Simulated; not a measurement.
# Cu2O4Rb2, BLYP: a self-consistent calculation at fixed positions

Program: an electronic-structure code (development build), plane waves with its own PAW datasets. The cell is a slab in vacuum. It was generated, and needn't be a real material.

## Input

Lengths are in Å, energies in eV and positions fractional. Keys for the starting density, mixing and convergence are left out.

```yaml
crystal:
  lattice:
    - [4.744359, 0.0, 0.0]
    - [2.008804, -8.609956, 0.0]
    - [0.0, 0.0, 19.70148345]
  atoms:
    - { symbol: Cu, position: [0.923786, 0.085464, 0.46109985], spin: 1.0 }
    - { symbol: Cu, position: [0.800567, 0.328652, 0.55534958], spin: 1.0 }
    - { symbol: O, position: [0.811288, 0.337042, 0.45982353], spin: 0.0 }
    - { symbol: O, position: [0.041592, 0.89181, 0.43143959], spin: 0.0 }
    - { symbol: O, position: [0.947466, 0.104435, 0.55089623], spin: 0.0 }
    - { symbol: O, position: [0.666577, 0.573471, 0.56856041], spin: 0.0 }
    - { symbol: Rb, position: [0.53435, 0.910162, 0.53184854], spin: 0.0 }
    - { symbol: Rb, position: [0.202729, 0.560067, 0.47178556], spin: 0.0 }
kpoints:
  mp_grid: { grid: [4, 2, 1], shift: [0.5, 0.0, 0.0] }
magnetization:
  spin_polarized: true
scf:
  occupations: { method: cold, width: 0.1644 }
hamiltonian:
  pseudopotentials: { kind: paw }
  xc: blyp
efield:
  axis: 3
  dipole_correction: true
basis:
  ecutwfc: 420
```

## Result

- Free energy: -22099.4890 eV per cell, -2762.4361 eV per atom (its zero depends on the PAW datasets)
- Energy extrapolated to zero smearing: -22099.4890 eV per cell
- Valence electrons: 80
- k-points at the start of the run: 4
- Spin: collinear
- Total spin moment of the cell: about 0.0 μB

Electrons near each atom are the smooth valence density's integral over a sphere (radii in Å: Cu 1.40, O 0.95, Rb 1.40). The spheres may overlap, only waves up to 11 Å⁻¹ are summed, and the values aren't ionic charges. The spin moments are the program's own, from other spheres that don't overlap.

| Atom | Electrons | Spin moment, μB |
|---|---|---|
| Cu 1 | 19.17 | 0.01 |
| Cu 2 | 18.59 | -0.23 |
| O 3 | 5.45 | -0.18 |
| O 4 | 5.47 | -0.11 |
| O 5 | 5.57 | -0.05 |
| O 6 | 5.34 | 0.60 |
| Rb 7 | 7.46 | 0.00 |
| Rb 8 | 7.43 | 0.00 |

Long-wave Fourier components of the smooth valence density, as its integral over the cell times exp(-iG·r), in electrons:

| h k l | d, Å | Re | Im |
|---|---|---|---|
| 0 0 1 | 19.701 | -75.5 | 2.42 |
| 0 0 2 | 9.851 | 63.1 | -4.14 |
| 0 1 0 | 8.610 | 7.22 | -20.4 |
| 0 1 1 | 7.889 | -3.96 | 13.4 |
| 0 1 -1 | 7.889 | -10.3 | 25.6 |
| 0 0 3 | 6.567 | -45.0 | 4.63 |
| 0 1 2 | 6.483 | 1.21 | -5.88 |
| 0 1 -2 | 6.483 | 12.5 | -27.9 |
| 0 1 3 | 5.222 | 0.52 | -1.10 |
| 0 1 -3 | 5.222 | -13.2 | 26.6 |
| 0 0 4 | 4.925 | 24.6 | -3.68 |
| 1 0 0 | 4.620 | 25.4 | 28.8 |
| 1 1 0 | 4.522 | 36.2 | -18.1 |
| 1 0 1 | 4.498 | -30.7 | -32.5 |

This state isn't known to be the ground state.
